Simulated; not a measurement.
# GeCu2Se4FeH, PBE: a self-consistent calculation at fixed positions

Program: an electronic-structure code (development build), plane waves with its own PAW datasets. The cell is a crystal's, with a point defect. It was generated, and needn't be a real material.

## Input

Lengths are in Å, energies in eV and positions fractional. Keys for the starting density, mixing and convergence are left out.

```yaml
crystal:
  lattice:
    - [-0.009768, 5.743363, 0.099349]
    - [5.700471, -0.009768, 0.057959]
    - [2.789626, 2.771278, -5.528076]
  atoms:
    - { symbol: Ge, position: [0.508659, 0.473384, 0.980501] }
    - { symbol: Cu, position: [0.281593, 0.781881, 0.491519] }
    - { symbol: Cu, position: [0.741061, 0.220861, 0.536976] }
    - { symbol: Se, position: [0.39878, 0.428658, 0.752464] }
    - { symbol: Se, position: [0.6108, 0.162217, 0.238495] }
    - { symbol: Se, position: [0.888792, 0.864217, 0.705358] }
    - { symbol: Se, position: [0.120605, 0.645955, 0.322402] }
    - { symbol: Fe, position: [0.041538, 0.015608, 0.980705] }
    - { symbol: H, position: [0.030534, 0.491237, 0.957256] }
kpoints:
  mp_grid: { grid: [4, 4, 3], shift: [0.0, 0.5, 0.0] }
magnetization:
  spin_polarized: false
scf:
  occupations: { method: fermi_dirac }
  lower_state_search: "off"
hamiltonian:
  pseudopotentials: { kind: paw }
  xc: pbe
basis:
  ecutwfc: 420
```

## Result

- Free energy: -43912.2303 eV per cell, -4879.1367 eV per atom (its zero depends on the PAW datasets)
- Energy extrapolated to zero smearing: -43912.0434 eV per cell
- Valence electrons: 133
- k-points at the start of the run: 24
- Spin: not polarised

Electrons near each atom are the smooth valence density's integral over a sphere (radii in Å: Ge 1.40, Cu 1.40, Se 1.40, Fe 1.40, H 0.66). The spheres may overlap, only waves up to 11 Å⁻¹ are summed, and the values aren't ionic charges.

| Atom | Electrons |
|---|---|
| Ge 1 | 13.55 |
| Cu 2 | 19.06 |
| Cu 3 | 18.48 |
| Se 4 | 15.52 |
| Se 5 | 15.19 |
| Se 6 | 15.10 |
| Se 7 | 15.15 |
| Fe 8 | 15.09 |
| H 9 | 0.48 |

Long-wave Fourier components of the smooth valence density, as its integral over the cell times exp(-iG·r), in electrons:

| h k l | d, Å | Re | Im |
|---|---|---|---|
| 0 0 1 | 5.603 | -16.0 | 7.33 |
| 1 0 0 | 5.182 | -2.95 | -2.77 |
| 0 1 0 | 5.122 | 3.36 | 0.21 |
| 1 0 1 | 5.040 | -6.05 | 0.21 |
| 0 1 1 | 5.039 | -4.21 | -15.0 |
| 1 -1 0 | 4.053 | -8.96 | -7.95 |
| 1 1 1 | 4.037 | -8.74 | -0.09 |
| 1 1 0 | 3.337 | 58.0 | 39.5 |
| 1 -1 -1 | 3.299 | 57.6 | -47.9 |
| 1 -1 1 | 3.268 | 45.9 | 38.2 |
| 1 1 2 | 3.217 | 40.0 | -42.7 |
| 1 0 -1 | 3.182 | 2.98 | -1.47 |
| 0 1 -1 | 3.154 | -2.80 | -7.88 |
| 0 1 2 | 3.096 | -2.22 | -10.8 |

This state isn't known to be the ground state.
